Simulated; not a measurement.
# B8Os5Sc2Sb, PBE +U: a self-consistent calculation at fixed positions

Program: an electronic-structure code (development build), plane waves with its own PAW datasets. The cell is a crystal's, with a point defect. It was generated, and needn't be a real material.

## Input

Lengths are in Å, energies in eV and positions fractional. Keys for the starting density, mixing and convergence are left out.

```yaml
crystal:
  lattice:
    - [3.078856, 8.0e-06, -0.000828]
    - [1.539412, -6.144465, 0.007438]
    - [0.002754, 0.01307, -10.259775]
  atoms:
    - { symbol: B, position: [0.695562, 0.67543, 0.742055] }
    - { symbol: B, position: [0.379334, 0.281713, 0.248728] }
    - { symbol: Os, position: [0.15665, 0.617367, 0.391788] }
    - { symbol: Os, position: [0.848464, 0.348833, 0.875876] }
    - { symbol: Os, position: [0.797001, 0.383879, 0.605301] }
    - { symbol: Os, position: [0.20454, 0.615246, 0.110511] }
    - { symbol: B, position: [0.400584, 0.263144, 0.744672] }
    - { symbol: B, position: [0.609212, 0.755973, 0.261025] }
    - { symbol: Sc, position: [0.485049, 0.013127, 0.976032] }
    - { symbol: Sc, position: [0.521855, 0.008173, 0.49943] }
    - { symbol: B, position: [0.069005, 0.696308, 0.89491] }
    - { symbol: B, position: [0.808196, 0.321325, 0.382734] }
    - { symbol: B, position: [0.82586, 0.308683, 0.110546] }
    - { symbol: B, position: [0.125484, 0.695064, 0.606658] }
    - { symbol: Os, position: [0.96372, 0.967596, 0.75176] }
    - { symbol: Sb, position: [0.032633, 0.022573, 0.244507] }
kpoints:
  mp_grid: { grid: [6, 3, 2], shift: [0.0, 0.0, 0.5] }
magnetization:
  spin_polarized: false
scf:
  occupations: { method: methfessel_paxton, width: 0.0837 }
  lower_state_search: "off"
hamiltonian:
  pseudopotentials: { kind: paw }
  xc: pbe
  hubbard:
    projectors: all-electron-ortho-atomic
    sites: [{ species: Os, l: d, u_eff: 2.55 }]
basis:
  ecutwfc: 420
```

## Result

- Free energy: -68909.9170 eV per cell, -4306.8698 eV per atom (its zero depends on the PAW datasets)
- Energy extrapolated to zero smearing: -68909.9172 eV per cell
- Valence electrons: 141
- k-points at the start of the run: 18
- Spin: not polarised

Electrons near each atom are the smooth valence density's integral over a sphere (radii in Å: B 1.15, Os 1.40, Sc 1.40, Sb 1.40). The spheres may overlap, only waves up to 11 Å⁻¹ are summed, and the values aren't ionic charges.

| Atom | Electrons |
|---|---|
| B 1 | 2.87 |
| B 2 | 3.01 |
| Os 3 | 15.03 |
| Os 4 | 15.12 |
| Os 5 | 15.03 |
| Os 6 | 14.85 |
| B 7 | 3.28 |
| B 8 | 3.15 |
| Sc 9 | 9.77 |
| Sc 10 | 9.62 |
| B 11 | 2.72 |
| B 12 | 2.82 |
| B 13 | 2.75 |
| B 14 | 2.83 |
| Os 15 | 15.19 |
| Sb 16 | 13.78 |

Eigenvalues of the Hubbard occupation matrices (for one spin):

- Os 3 5d: 0.60 0.64 0.66 0.78 0.80
- Os 4 5d: 0.58 0.65 0.69 0.73 0.82
- Os 5 5d: 0.60 0.66 0.69 0.72 0.80
- Os 6 5d: 0.61 0.64 0.66 0.76 0.81
- Os 15 5d: 0.59 0.63 0.68 0.72 0.84

Long-wave Fourier components of the smooth valence density, as its integral over the cell times exp(-iG·r), in electrons:

| h k l | d, Å | Re | Im |
|---|---|---|---|
| 0 0 1 | 10.260 | -1.10 | 3.09 |
| 0 1 0 | 6.144 | 0.64 | -2.37 |
| 0 1 -1 | 5.277 | -11.8 | -4.06 |
| 0 1 1 | 5.266 | 17.6 | 1.09 |
| 0 0 2 | 5.130 | -6.83 | 2.41 |
| 0 1 -2 | 3.943 | -12.9 | -3.90 |
| 0 1 2 | 3.933 | -9.70 | 3.42 |
| 0 0 3 | 3.420 | -4.54 | 1.55 |
| 0 2 0 | 3.072 | 20.8 | -0.89 |
| 0 1 -3 | 2.991 | -21.2 | -2.40 |
| 1 0 0 | 2.987 | 20.2 | 1.72 |
| 1 1 0 | 2.986 | 15.3 | 3.27 |
| 0 1 3 | 2.985 | 19.5 | 7.98 |
| 0 2 -1 | 2.945 | 22.4 | -0.02 |

This state isn't known to be the ground state.
